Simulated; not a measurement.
# Cs3AlF6, a composed functional: a self-consistent calculation at fixed positions

Program: an electronic-structure code (development build), plane waves with its own PAW datasets. The cell is strained, with displaced atoms. It was generated, and needn't be a real material.

## Input

Lengths are in Å, energies in eV and positions fractional. Keys for the starting density, mixing and convergence are left out.

```yaml
crystal:
  lattice:
    - [0.000492, 4.722154, 4.72362]
    - [4.721284, 0.001543, 4.722569]
    - [4.723434, 4.723253, -0.000607]
  atoms:
    - { symbol: Cs, position: [0.29185, 0.256689, 0.244668] }
    - { symbol: Cs, position: [0.725056, 0.736632, 0.77338] }
    - { symbol: Cs, position: [0.993251, 0.014723, 0.996252] }
    - { symbol: Al, position: [0.494333, 0.484629, 0.497719] }
    - { symbol: F, position: [0.269927, 0.69955, 0.334106] }
    - { symbol: F, position: [0.333274, 0.696005, 0.680993] }
    - { symbol: F, position: [0.676888, 0.331354, 0.671789] }
    - { symbol: F, position: [0.672189, 0.288216, 0.333732] }
    - { symbol: F, position: [0.313861, 0.308079, 0.684204] }
    - { symbol: F, position: [0.712915, 0.682705, 0.308981] }
kpoints:
  mp_grid: { grid: [2, 2, 2], shift: [0, 0, 0] }
magnetization:
  spin_polarized: false
scf:
  occupations: { method: fermi_dirac }
hamiltonian:
  pseudopotentials: { kind: paw }
  xc: { preset: r2scan0, exx: 0.234 }
basis:
  ecutwfc: 500
```

## Result

The hybrid ran on the mesh above. Its free energy and density were then corrected to a 4×4×4 mesh, by adding the change that an r2SCAN run showed between the two meshes.

- Free energy: -22470.7563 eV per cell, -2247.0756 eV per atom (its zero depends on the PAW datasets)
- Valence electrons: 72
- k-points at the start of the run: 8
- Spin: not polarised

Electrons near each atom are the smooth valence density's integral over a sphere (radii in Å: Cs 1.40, Al 1.40, F 0.96). The spheres may overlap, only waves up to 11 Å⁻¹ are summed, and the values aren't ionic charges.

| Atom | Electrons |
|---|---|
| Cs 1 | 6.67 |
| Cs 2 | 6.67 |
| Cs 3 | 6.70 |
| Al 4 | 5.31 |
| F 5 | 6.78 |
| F 6 | 6.78 |
| F 7 | 6.84 |
| F 8 | 6.84 |
| F 9 | 6.84 |
| F 10 | 6.76 |

Long-wave Fourier components of the smooth valence density, as its integral over the cell times exp(-iG·r), in electrons:

| h k l | d, Å | Re | Im |
|---|---|---|---|
| 0 0 1 | 5.455 | -12.1 | 0.38 |
| 1 1 1 | 5.454 | -5.89 | -0.54 |
| 1 0 0 | 5.453 | -12.4 | 0.17 |
| 0 1 0 | 5.451 | -10.5 | -0.48 |
| 1 1 0 | 4.723 | 12.0 | 2.09 |
| 0 1 1 | 4.722 | 12.4 | -0.75 |
| 1 0 1 | 4.722 | 13.0 | -1.38 |
| 1 0 -1 | 3.340 | 7.03 | 3.01 |
| 1 1 2 | 3.340 | 7.11 | -0.87 |
| 2 1 1 | 3.340 | 3.90 | -2.04 |
| 0 1 -1 | 3.339 | 7.41 | 1.81 |
| 1 2 1 | 3.339 | 4.00 | -1.63 |
| 1 -1 0 | 3.338 | 6.10 | -3.22 |
| 1 1 -1 | 2.849 | -3.15 | -2.22 |

This state isn't known to be the ground state.
